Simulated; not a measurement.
# Ca6Cu2Ge7, a composed functional: a self-consistent calculation at fixed positions

Program: an electronic-structure code (development build), plane waves with its own PAW datasets. The cell is a known structure type with other elements put in, at an estimated volume. It was generated, and needn't be a real material.

## Input

Lengths are in Å, energies in eV and positions fractional. Keys for the starting density, mixing and convergence are left out.

```yaml
crystal:
  lattice:
    - [0.0, 4.353437, 0.0]
    - [6.799622, -2.176719, 0.0]
    - [0.81916, 0.0, -11.776572]
  atoms:
    - { symbol: Ca, position: [0.63732, 0.27464, 0.99687] }
    - { symbol: Ca, position: [0.36268, 0.72536, 0.00313] }
    - { symbol: Ca, position: [0.46213, 0.92426, 0.70062] }
    - { symbol: Ca, position: [0.53787, 0.07574, 0.29938] }
    - { symbol: Ca, position: [0.19481, 0.38962, 0.70687] }
    - { symbol: Ca, position: [0.80519, 0.61038, 0.29313] }
    - { symbol: Cu, position: [0.83052, 0.66104, 0.61118] }
    - { symbol: Cu, position: [0.16948, 0.33896, 0.38882] }
    - { symbol: Ge, position: [0.81799, 0.63598, 0.82444] }
    - { symbol: Ge, position: [0.18201, 0.36402, 0.17556] }
    - { symbol: Ge, position: [0.01039, 0.02078, 0.88194] }
    - { symbol: Ge, position: [0.98961, 0.97922, 0.11806] }
    - { symbol: Ge, position: [0.65953, 0.31906, 0.51844] }
    - { symbol: Ge, position: [0.34047, 0.68094, 0.48156] }
    - { symbol: Ge, position: [0.0, 0.0, 0.5] }
kpoints:
  mp_grid: { grid: [4, 3, 2], shift: [0.0, 0.5, 0.5] }
magnetization:
  spin_polarized: false
scf:
  occupations: { method: fermi_dirac }
  lower_state_search: "off"
hamiltonian:
  pseudopotentials: { kind: paw }
  xc:
    exchange: { pbe: { weight: 1.0, kappa: 0.993, mu: 0.1604 } }
    correlation: { pbe: { weight: 1.0, beta: 0.0322 } }
basis:
  ecutwfc: 420
```

## Result

- Free energy: -54030.3525 eV per cell, -3602.0235 eV per atom (its zero depends on the PAW datasets)
- Energy extrapolated to zero smearing: -54030.2543 eV per cell
- Valence electrons: 196
- k-points at the start of the run: 12
- Spin: not polarised

Electrons near each atom are the smooth valence density's integral over a sphere (radii in Å: Ca 1.40, Cu 1.40, Ge 1.40). The spheres may overlap, only waves up to 11 Å⁻¹ are summed, and the values aren't ionic charges.

| Atom | Electrons |
|---|---|
| Ca 1 | 8.46 |
| Ca 2 | 8.46 |
| Ca 3 | 8.51 |
| Ca 4 | 8.51 |
| Ca 5 | 8.47 |
| Ca 6 | 8.47 |
| Cu 7 | 18.62 |
| Cu 8 | 18.62 |
| Ge 9 | 12.95 |
| Ge 10 | 12.95 |
| Ge 11 | 12.85 |
| Ge 12 | 12.85 |
| Ge 13 | 12.83 |
| Ge 14 | 12.83 |
| Ge 15 | 12.80 |

Long-wave Fourier components of the smooth valence density, as its integral over the cell times exp(-iG·r), in electrons:

| h k l | d, Å | Re | Im |
|---|---|---|---|
| 0 0 1 | 11.777 | -28.7 | 0.00 |
| 0 1 0 | 6.783 | -8.96 | 0.00 |
| 0 1 1 | 6.063 | -8.63 | 0.00 |
| 0 0 2 | 5.888 | 19.1 | 0.00 |
| 0 1 -1 | 5.709 | 47.5 | 0.00 |
| 0 1 2 | 4.608 | 18.7 | 0.00 |
| 0 1 -2 | 4.301 | -4.57 | 0.00 |
| 1 -1 0 | 4.145 | 28.9 | 0.00 |
| 1 0 0 | 4.145 | 28.9 | 0.00 |
| 1 -1 -1 | 3.936 | -19.0 | 0.00 |
| 1 0 1 | 3.936 | -19.0 | 0.00 |
| 0 0 3 | 3.925 | -16.7 | 0.00 |
| 1 0 -1 | 3.884 | 25.3 | 0.00 |
| 1 -1 1 | 3.884 | 25.3 | 0.00 |

This state isn't known to be the ground state.
